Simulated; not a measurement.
# Pd4S4Ni, PBE: a self-consistent calculation at fixed positions

Program: an electronic-structure code (development build), plane waves with its own PAW datasets. The cell is a crystal's, with a point defect. It was generated, and needn't be a real material.

## Input

Lengths are in Å, energies in eV and positions fractional. Keys for the starting density, mixing and convergence are left out.

```yaml
crystal:
  lattice:
    - [7.014471, 0.019563, -0.058209]
    - [0.012651, 4.61684, -0.016161]
    - [-0.04685, -0.020114, 5.691067]
  atoms:
    - { symbol: Pd, position: [0.050554, 0.247168, 0.647895] }
    - { symbol: Pd, position: [0.479566, 0.741884, 0.156618] }
    - { symbol: Pd, position: [0.537834, 0.219973, 0.844391] }
    - { symbol: Pd, position: [0.950615, 0.756281, 0.347423] }
    - { symbol: S, position: [0.185796, 0.22929, 0.153632] }
    - { symbol: S, position: [0.31637, 0.759426, 0.62656] }
    - { symbol: S, position: [0.677431, 0.272127, 0.376499] }
    - { symbol: S, position: [0.824567, 0.763343, 0.864569] }
    - { symbol: Ni, position: [0.149171, 0.660591, 0.930262] }
kpoints:
  mp_grid: { grid: [3, 4, 3], shift: [0.0, 0.5, 0.5] }
magnetization:
  spin_polarized: false
scf:
  occupations: { method: fermi_dirac }
  lower_state_search: "off"
hamiltonian:
  pseudopotentials: { kind: paw }
  xc: pbe
basis:
  ecutwfc: 420
```

## Result

- Free energy: -37335.6808 eV per cell, -4148.4090 eV per atom (its zero depends on the PAW datasets)
- Energy extrapolated to zero smearing: -37335.4980 eV per cell
- Valence electrons: 114
- k-points at the start of the run: 18
- Spin: not polarised

Electrons near each atom are the smooth valence density's integral over a sphere (radii in Å: Pd 1.40, S 1.32, Ni 1.38). The spheres may overlap, only waves up to 11 Å⁻¹ are summed, and the values aren't ionic charges.

| Atom | Electrons |
|---|---|
| Pd 1 | 16.92 |
| Pd 2 | 16.91 |
| Pd 3 | 16.84 |
| Pd 4 | 16.87 |
| S 5 | 4.97 |
| S 6 | 5.09 |
| S 7 | 4.90 |
| S 8 | 4.99 |
| Ni 9 | 17.66 |

Long-wave Fourier components of the smooth valence density, as its integral over the cell times exp(-iG·r), in electrons:

| h k l | d, Å | Re | Im |
|---|---|---|---|
| 1 0 0 | 7.014 | 8.99 | -12.2 |
| 0 0 1 | 5.690 | 13.0 | 6.36 |
| 0 1 0 | 4.617 | -4.98 | 13.5 |
| 1 0 -1 | 4.455 | -26.8 | -14.2 |
| 1 0 1 | 4.384 | -11.5 | -5.95 |
| 1 1 0 | 3.866 | 1.37 | 13.8 |
| 1 -1 0 | 3.847 | -12.0 | -0.92 |
| 0 1 -1 | 3.597 | -33.6 | 12.5 |
| 0 1 1 | 3.573 | 21.9 | 11.2 |
| 2 0 0 | 3.507 | 32.4 | -16.4 |
| 1 1 -1 | 3.220 | 11.0 | 11.8 |
| 1 -1 -1 | 3.192 | -14.7 | 9.54 |
| 1 -1 1 | 3.182 | -13.2 | -10.4 |
| 1 1 1 | 3.176 | -3.68 | 13.2 |

This state isn't known to be the ground state.
